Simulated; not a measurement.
# Cd4Cl3K, a composed functional: a self-consistent calculation at fixed positions

Program: an electronic-structure code (development build), plane waves with its own PAW datasets. The cell is a known structure type with other elements put in, at an estimated volume. It was generated, and needn't be a real material.

## Input

Lengths are in Å, energies in eV and positions fractional. Keys for the starting density, mixing and convergence are left out.

```yaml
crystal:
  lattice:
    - [2.329643, 4.035055, 0.0]
    - [-2.329643, 4.035055, 0.0]
    - [0.0, -2.690036, 12.472976]
  atoms:
    - { symbol: Cd, position: [0.08918, 0.08918, 0.26754] }
    - { symbol: Cd, position: [0.91082, 0.91082, 0.73246] }
    - { symbol: Cd, position: [0.30141, 0.30141, 0.90423] }
    - { symbol: Cd, position: [0.69859, 0.69859, 0.09577] }
    - { symbol: Cl, position: [0.22775, 0.22775, 0.68325] }
    - { symbol: Cl, position: [0.77225, 0.77225, 0.31675] }
    - { symbol: Cl, position: [0.0, 0.0, 0.0] }
    - { symbol: K, position: [0.5, 0.5, 0.5] }
kpoints:
  mp_grid: { grid: [5, 5, 2], shift: [0.0, 0.0, 0.5] }
magnetization:
  spin_polarized: false
scf:
  occupations: { method: fermi_dirac, width: 0.0428 }
  lower_state_search: "off"
hamiltonian:
  pseudopotentials: { kind: paw }
  xc: { exchange: r2scan, correlation: pbe }
basis:
  ecutwfc: 500
```

## Result

- Free energy: -37866.7072 eV per cell, -4733.3384 eV per atom (its zero depends on the PAW datasets)
- Energy extrapolated to zero smearing: -37866.6944 eV per cell
- Valence electrons: 110
- k-points at the start of the run: 15
- Spin: not polarised

Electrons near each atom are the smooth valence density's integral over a sphere (radii in Å: Cd 1.40, Cl 1.28, K 1.40). The spheres may overlap, only waves up to 11 Å⁻¹ are summed, and the values aren't ionic charges.

| Atom | Electrons |
|---|---|
| Cd 1 | 18.65 |
| Cd 2 | 18.65 |
| Cd 3 | 18.57 |
| Cd 4 | 18.57 |
| Cl 5 | 6.26 |
| Cl 6 | 6.26 |
| Cl 7 | 6.19 |
| K 8 | 7.80 |

Long-wave Fourier components of the smooth valence density, as its integral over the cell times exp(-iG·r), in electrons:

| h k l | d, Å | Re | Im |
|---|---|---|---|
| 0 0 1 | 12.473 | 20.5 | 0.00 |
| 0 0 2 | 6.237 | -16.8 | 0.00 |
| 0 0 3 | 4.158 | 11.1 | 0.00 |
| 0 1 0 | 4.012 | 16.7 | 0.00 |
| 1 0 0 | 4.012 | 16.7 | 0.00 |
| 1 1 -1 | 4.012 | 16.7 | 0.00 |
| 0 1 -1 | 3.944 | -9.56 | 0.00 |
| 1 0 -1 | 3.944 | -9.56 | 0.00 |
| 1 1 0 | 3.944 | -9.56 | 0.00 |
| 1 0 1 | 3.705 | 7.45 | 0.00 |
| 1 1 -2 | 3.705 | 7.45 | 0.00 |
| 0 1 1 | 3.705 | 7.45 | 0.00 |
| 1 1 1 | 3.552 | -53.6 | 0.00 |
| 0 1 -2 | 3.552 | -53.6 | 0.00 |

This state isn't known to be the ground state.
